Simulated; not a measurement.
# ReBa2Ga6Ca, r2SCAN: a self-consistent calculation at fixed positions

Program: an electronic-structure code (development build), plane waves with its own PAW datasets. The cell is a known structure type with other elements put in, at an estimated volume. It was generated, and needn't be a real material.

## Input

Lengths are in Å, energies in eV and positions fractional. Keys for the starting density, mixing and convergence are left out.

```yaml
crystal:
  lattice:
    - [0.0, 6.654291, 0.0]
    - [6.654291, 0.0, 0.0]
    - [3.327145, 3.327145, -4.725979]
  atoms:
    - { symbol: Re, position: [0.0, 0.0, 0.0] }
    - { symbol: Ba, position: [0.75, 0.25, 0.5] }
    - { symbol: Ba, position: [0.25, 0.75, 0.5] }
    - { symbol: Ga, position: [0.257, 0.212, 0.0] }
    - { symbol: Ga, position: [0.212, 0.743, 0.0] }
    - { symbol: Ga, position: [0.743, 0.788, 0.0] }
    - { symbol: Ga, position: [0.788, 0.257, 0.0] }
    - { symbol: Ga, position: [0.231, 0.231, 0.538] }
    - { symbol: Ga, position: [0.769, 0.769, 0.462] }
    - { symbol: Ca, position: [0.5, 0.5, 0.0] }
kpoints:
  mp_grid: { grid: [4, 4, 4], shift: [0.0, 0.0, 0.5] }
magnetization:
  spin_polarized: false
scf:
  occupations: { method: fermi_dirac, width: 0.1196 }
  lower_state_search: "off"
hamiltonian:
  pseudopotentials: { kind: paw }
  xc: r2scan
basis:
  ecutwfc: 500
```

## Result

- Free energy: -47368.5902 eV per cell, -4736.8590 eV per atom (its zero depends on the PAW datasets)
- Energy extrapolated to zero smearing: -47368.4679 eV per cell
- Valence electrons: 123
- k-points at the start of the run: 12
- Spin: not polarised

Electrons near each atom are the smooth valence density's integral over a sphere (radii in Å: Re 1.40, Ba 1.40, Ga 1.40, Ca 1.40). The spheres may overlap, only waves up to 11 Å⁻¹ are summed, and the values aren't ionic charges.

| Atom | Electrons |
|---|---|
| Re 1 | 14.86 |
| Ba 2 | 7.47 |
| Ba 3 | 7.47 |
| Ga 4 | 12.44 |
| Ga 5 | 12.44 |
| Ga 6 | 12.44 |
| Ga 7 | 12.44 |
| Ga 8 | 12.47 |
| Ga 9 | 12.47 |
| Ca 10 | 9.16 |

Long-wave Fourier components of the smooth valence density, as its integral over the cell times exp(-iG·r), in electrons:

| h k l | d, Å | Re | Im |
|---|---|---|---|
| 0 1 0 | 5.441 | 11.3 | 0.00 |
| 1 0 0 | 5.441 | 11.3 | 0.00 |
| 0 1 1 | 5.441 | 11.3 | 0.00 |
| 1 0 1 | 5.441 | 11.3 | 0.00 |
| 0 0 1 | 4.726 | 29.8 | 0.00 |
| 1 1 1 | 4.705 | 28.7 | 0.00 |
| 1 -1 0 | 4.705 | 28.7 | 0.00 |
| 1 -1 -1 | 3.334 | 4.55 | 0.00 |
| 1 1 0 | 3.334 | 4.55 | 0.00 |
| 1 1 2 | 3.334 | 4.55 | 0.00 |
| 1 -1 1 | 3.334 | 4.55 | 0.00 |
| 0 2 1 | 3.327 | 6.63 | 0.00 |
| 2 0 1 | 3.327 | 6.63 | 0.00 |
| 1 0 -1 | 2.848 | -0.28 | 0.00 |

This state isn't known to be the ground state.
